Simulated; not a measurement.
# TeK2Cl6, PBE: a self-consistent calculation at fixed positions

Program: an electronic-structure code (development build), plane waves with its own PAW datasets. The cell is strained, with displaced atoms. It was generated, and needn't be a real material.

## Input

Lengths are in Å, energies in eV and positions fractional. Keys for the starting density, mixing and convergence are left out.

```yaml
crystal:
  lattice:
    - [-0.126227, 6.996125, -0.003987]
    - [7.02307, -0.126227, -0.060904]
    - [3.491488, 3.437769, -5.343688]
  atoms:
    - { symbol: Te, position: [0.008244, 0.033417, 0.000639] }
    - { symbol: K, position: [0.224551, 0.754891, 0.480312] }
    - { symbol: K, position: [0.784899, 0.27837, 0.488566] }
    - { symbol: Cl, position: [0.241653, 0.251617, 0.520905] }
    - { symbol: Cl, position: [0.776274, 0.764497, 0.495118] }
    - { symbol: Cl, position: [0.253713, 0.234458, 0.027456] }
    - { symbol: Cl, position: [0.234992, 0.748484, 0.030603] }
    - { symbol: Cl, position: [0.759981, 0.763776, 0.975945] }
    - { symbol: Cl, position: [0.734118, 0.261664, 0.994256] }
kpoints:
  mp_grid: { grid: [3, 3, 4], shift: [0.0, 0.0, 0.5] }
magnetization:
  spin_polarized: false
scf:
  occupations: { method: fermi_dirac }
  lower_state_search: "off"
hamiltonian:
  pseudopotentials: { kind: paw }
  xc: pbe
basis:
  ecutwfc: 420
```

## Result

- Free energy: -16543.2258 eV per cell, -1838.1362 eV per atom (its zero depends on the PAW datasets)
- Energy extrapolated to zero smearing: -16543.2258 eV per cell
- Valence electrons: 76
- k-points at the start of the run: 18
- Spin: not polarised

Electrons near each atom are the smooth valence density's integral over a sphere (radii in Å: Te 1.40, K 1.40, Cl 1.28). The spheres may overlap, only waves up to 11 Å⁻¹ are summed, and the values aren't ionic charges.

| Atom | Electrons |
|---|---|
| Te 1 | 13.90 |
| K 2 | 7.79 |
| K 3 | 7.78 |
| Cl 4 | 6.19 |
| Cl 5 | 6.18 |
| Cl 6 | 6.27 |
| Cl 7 | 6.19 |
| Cl 8 | 6.18 |
| Cl 9 | 6.19 |

Long-wave Fourier components of the smooth valence density, as its integral over the cell times exp(-iG·r), in electrons:

| h k l | d, Å | Re | Im |
|---|---|---|---|
| 0 1 1 | 5.902 | 15.0 | -2.84 |
| 1 0 1 | 5.845 | 6.73 | -0.78 |
| 1 0 0 | 5.836 | 17.5 | -0.72 |
| 0 1 0 | 5.811 | 13.0 | -2.44 |
| 0 0 1 | 5.311 | 9.89 | -1.87 |
| 1 -1 0 | 5.045 | 9.76 | -1.08 |
| 1 1 1 | 4.867 | 9.56 | -4.11 |
| 1 -1 -1 | 3.678 | 13.5 | -1.11 |
| 1 -1 1 | 3.638 | 12.8 | 3.20 |
| 1 1 2 | 3.611 | 12.5 | -0.60 |
| 1 1 0 | 3.566 | 12.6 | -2.39 |
| 0 2 1 | 3.510 | 12.0 | -5.61 |
| 2 0 1 | 3.496 | 12.1 | -2.23 |
| 0 1 2 | 3.183 | 6.82 | -2.29 |

This state isn't known to be the ground state.
